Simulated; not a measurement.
# O7In2Ge2, LDA: a self-consistent calculation at fixed positions

Program: an electronic-structure code (development build), plane waves with its own PAW datasets. The cell is strained, with displaced atoms. It was generated, and needn't be a real material.

## Input

Lengths are in Å, energies in eV and positions fractional. Keys for the starting density, mixing and convergence are left out.

```yaml
crystal:
  lattice:
    - [-3.098886, 0.048734, 4.2901]
    - [1.069312, -4.718764, 0.02886]
    - [3.178361, -0.08424, 4.350162]
  atoms:
    - { symbol: O, position: [0.99774, 0.011442, 0.950967] }
    - { symbol: O, position: [0.608694, 0.800721, 0.400264] }
    - { symbol: O, position: [0.403311, 0.215624, 0.603155] }
    - { symbol: O, position: [0.89418, 0.2853, 0.427811] }
    - { symbol: O, position: [0.391377, 0.722284, 0.947587] }
    - { symbol: O, position: [0.063853, 0.695684, 0.610633] }
    - { symbol: O, position: [0.615528, 0.302798, 0.100489] }
    - { symbol: In, position: [0.295523, 0.51461, 0.311522] }
    - { symbol: In, position: [0.676779, 0.495588, 0.725274] }
    - { symbol: Ge, position: [0.765466, 0.108168, 0.234593] }
    - { symbol: Ge, position: [0.234804, 0.889656, 0.774604] }
kpoints:
  mp_grid: { grid: [4, 4, 4], shift: [0.5, 0.5, 0.5] }
magnetization:
  spin_polarized: false
scf:
  occupations: { method: fermi_dirac }
  lower_state_search: "off"
hamiltonian:
  pseudopotentials: { kind: paw }
  xc: lda
basis:
  ecutwfc: 420
```

## Result

- Free energy: -23229.9115 eV per cell, -2111.8101 eV per atom (its zero depends on the PAW datasets)
- Energy extrapolated to zero smearing: -23229.9115 eV per cell
- Valence electrons: 96
- k-points at the start of the run: 32
- Spin: not polarised

Electrons near each atom are the smooth valence density's integral over a sphere (radii in Å: O 0.95, In 1.40, Ge 1.40). The spheres may overlap, only waves up to 11 Å⁻¹ are summed, and the values aren't ionic charges.

| Atom | Electrons |
|---|---|
| O 1 | 5.99 |
| O 2 | 5.93 |
| O 3 | 5.85 |
| O 4 | 5.83 |
| O 5 | 5.94 |
| O 6 | 5.84 |
| O 7 | 6.01 |
| In 8 | 11.87 |
| In 9 | 11.87 |
| Ge 10 | 16.66 |
| Ge 11 | 16.63 |

Long-wave Fourier components of the smooth valence density, as its integral over the cell times exp(-iG·r), in electrons:

| h k l | d, Å | Re | Im |
|---|---|---|---|
| 0 0 1 | 5.018 | -5.68 | 1.98 |
| 1 0 0 | 4.941 | -7.33 | 1.24 |
| 0 1 0 | 4.695 | 0.56 | 0.19 |
| 1 0 1 | 4.319 | 14.1 | 1.63 |
| 0 1 1 | 3.840 | -6.44 | 2.17 |
| 1 -1 0 | 3.784 | -9.25 | 0.44 |
| 1 1 1 | 3.191 | 36.7 | -2.96 |
| 1 -1 1 | 3.167 | 36.2 | 1.56 |
| 0 1 -1 | 3.126 | 23.2 | 0.72 |
| 1 1 0 | 3.118 | 27.2 | 0.52 |
| 1 0 -1 | 3.046 | -14.6 | -2.33 |
| 1 -1 -1 | 2.894 | -31.6 | -4.54 |
| 1 0 2 | 2.620 | 9.70 | 1.01 |
| 2 0 1 | 2.587 | 7.80 | 3.10 |

This state isn't known to be the ground state.
